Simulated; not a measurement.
# B4Ru2, r2SCAN: a self-consistent calculation at fixed positions

Program: an electronic-structure code (development build), plane waves with its own PAW datasets. The cell matches entry 1510818 of the Crystallography Open Database, at 0.963 times its volume per atom.

## Input

Lengths are in Å, energies in eV and positions fractional. Keys for the starting density, mixing and convergence are left out.

```yaml
crystal:
  lattice:
    - [4.58617883, 0.0, 0.0]
    - [0.0, 2.82871956, 0.0]
    - [0.0, 0.0, 3.99377683]
  atoms:
    - { symbol: B, position: [0.059, 0.25, 0.639] }
    - { symbol: B, position: [0.441, 0.25, 0.639] }
    - { symbol: B, position: [0.559, 0.75, 0.361] }
    - { symbol: B, position: [0.941, 0.75, 0.361] }
    - { symbol: Ru, position: [0.25, 0.25, 0.1508] }
    - { symbol: Ru, position: [0.75, 0.75, 0.8492] }
kpoints:
  mp_grid: { grid: [4, 6, 5], shift: [0.0, 0.0, 0.0] }
magnetization:
  spin_polarized: false
scf:
  occupations: { method: fermi_dirac }
  lower_state_search: "off"
hamiltonian:
  pseudopotentials: { kind: paw }
  xc: r2scan
basis:
  ecutwfc: 500
```

## Result

- Free energy: -12409.4388 eV per cell, -2068.2398 eV per atom (its zero depends on the PAW datasets)
- Energy extrapolated to zero smearing: -12409.4212 eV per cell
- Valence electrons: 44
- k-points at the start of the run: 36
- Spin: not polarised

Electrons near each atom are the smooth valence density's integral over a sphere (radii in Å: B 1.15, Ru 1.40). The spheres may overlap, only waves up to 11 Å⁻¹ are summed, and the values aren't ionic charges.

| Atom | Electrons |
|---|---|
| B 1 | 3.44 |
| B 2 | 3.44 |
| B 3 | 3.44 |
| B 4 | 3.44 |
| Ru 5 | 15.92 |
| Ru 6 | 15.92 |

Long-wave Fourier components of the smooth valence density, as its integral over the cell times exp(-iG·r), in electrons:

| h k l | d, Å | Re | Im |
|---|---|---|---|
| 0 0 1 | 3.994 | 8.86 | 0.00 |
| 1 0 1 | 3.012 | -14.2 | 0.00 |
| 1 0 -1 | 3.012 | 14.2 | 0.00 |
| 1 1 0 | 2.408 | -16.5 | 0.00 |
| 1 -1 0 | 2.408 | 16.5 | 0.00 |
| 0 1 1 | 2.308 | -9.16 | 0.00 |
| 0 1 -1 | 2.308 | 9.16 | 0.00 |
| 2 0 0 | 2.293 | -11.8 | 0.00 |
| 1 1 1 | 2.062 | -6.42 | 0.00 |
| 1 1 -1 | 2.062 | -6.42 | 0.00 |
| 1 -1 1 | 2.062 | 6.42 | 0.00 |
| 1 -1 -1 | 2.062 | 6.42 | 0.00 |
| 0 0 2 | 1.997 | -4.25 | 0.00 |
| 2 0 1 | 1.989 | -7.50 | 0.00 |

This state isn't known to be the ground state.
